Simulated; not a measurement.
# Ga2Ho, a composed functional: a self-consistent calculation at fixed positions

Program: an electronic-structure code (development build), plane waves with its own PAW datasets. The cell is a known structure type with other elements put in, at an estimated volume. It was generated, and needn't be a real material.

## Input

Lengths are in Å, energies in eV and positions fractional. Keys for the starting density, mixing and convergence are left out.

```yaml
crystal:
  lattice:
    - [3.825875, 0.0, 0.0]
    - [-1.912938, 3.313306, 0.0]
    - [0.0, 0.0, 4.446224]
  atoms:
    - { symbol: Ga, position: [0.3333, 0.6667, 0.5] }
    - { symbol: Ga, position: [0.6666, 0.3333, 0.5] }
    - { symbol: Ho, position: [0.0, 0.0, 0.0] }
kpoints:
  mp_grid: { grid: [5, 5, 4], shift: [0.0, 0.0, 0.0] }
magnetization:
  spin_polarized: false
scf:
  occupations: { method: gaussian, width: 0.0416 }
  lower_state_search: "off"
hamiltonian:
  pseudopotentials: { kind: paw }
  xc: { exchange: rpw86, correlation: lda }
basis:
  ecutwfc: 420
```

## Result

- Free energy: -19156.4128 eV per cell, -6385.4709 eV per atom (its zero depends on the PAW datasets)
- Energy extrapolated to zero smearing: -19156.3951 eV per cell
- Valence electrons: 47
- k-points at the start of the run: 27
- Spin: not polarised

Electrons near each atom are the smooth valence density's integral over a sphere (radii in Å: Ga 1.40, Ho 1.40). The spheres may overlap, only waves up to 11 Å⁻¹ are summed, and the values aren't ionic charges.

| Atom | Electrons |
|---|---|
| Ga 1 | 12.80 |
| Ga 2 | 12.80 |
| Ho 3 | 19.08 |

Long-wave Fourier components of the smooth valence density, as its integral over the cell times exp(-iG·r), in electrons:

| h k l | d, Å | Re | Im |
|---|---|---|---|
| 0 0 1 | 4.446 | -4.97 | 0.00 |
| 0 1 0 | 3.313 | 4.80 | 0.00 |
| 1 0 0 | 3.313 | 4.80 | 0.00 |
| 1 -1 0 | 3.313 | 4.80 | 0.00 |
| 0 1 1 | 2.657 | 21.0 | 0.00 |
| 0 1 -1 | 2.657 | 21.0 | 0.00 |
| 1 0 1 | 2.657 | 21.0 | 0.00 |
| 1 0 -1 | 2.657 | 21.0 | 0.00 |
| 1 -1 1 | 2.657 | 21.0 | 0.00 |
| 1 -1 -1 | 2.657 | 21.0 | 0.00 |
| 0 0 2 | 2.223 | 25.5 | 0.00 |
| 1 1 0 | 1.913 | 22.2 | 0.00 |
| 1 -2 0 | 1.913 | 22.2 | 0.00 |
| 2 -1 0 | 1.913 | 22.2 | 0.01 |

A later search on this cell and these settings reached a state 23 meV per atom lower, so the state above isn't the ground state.
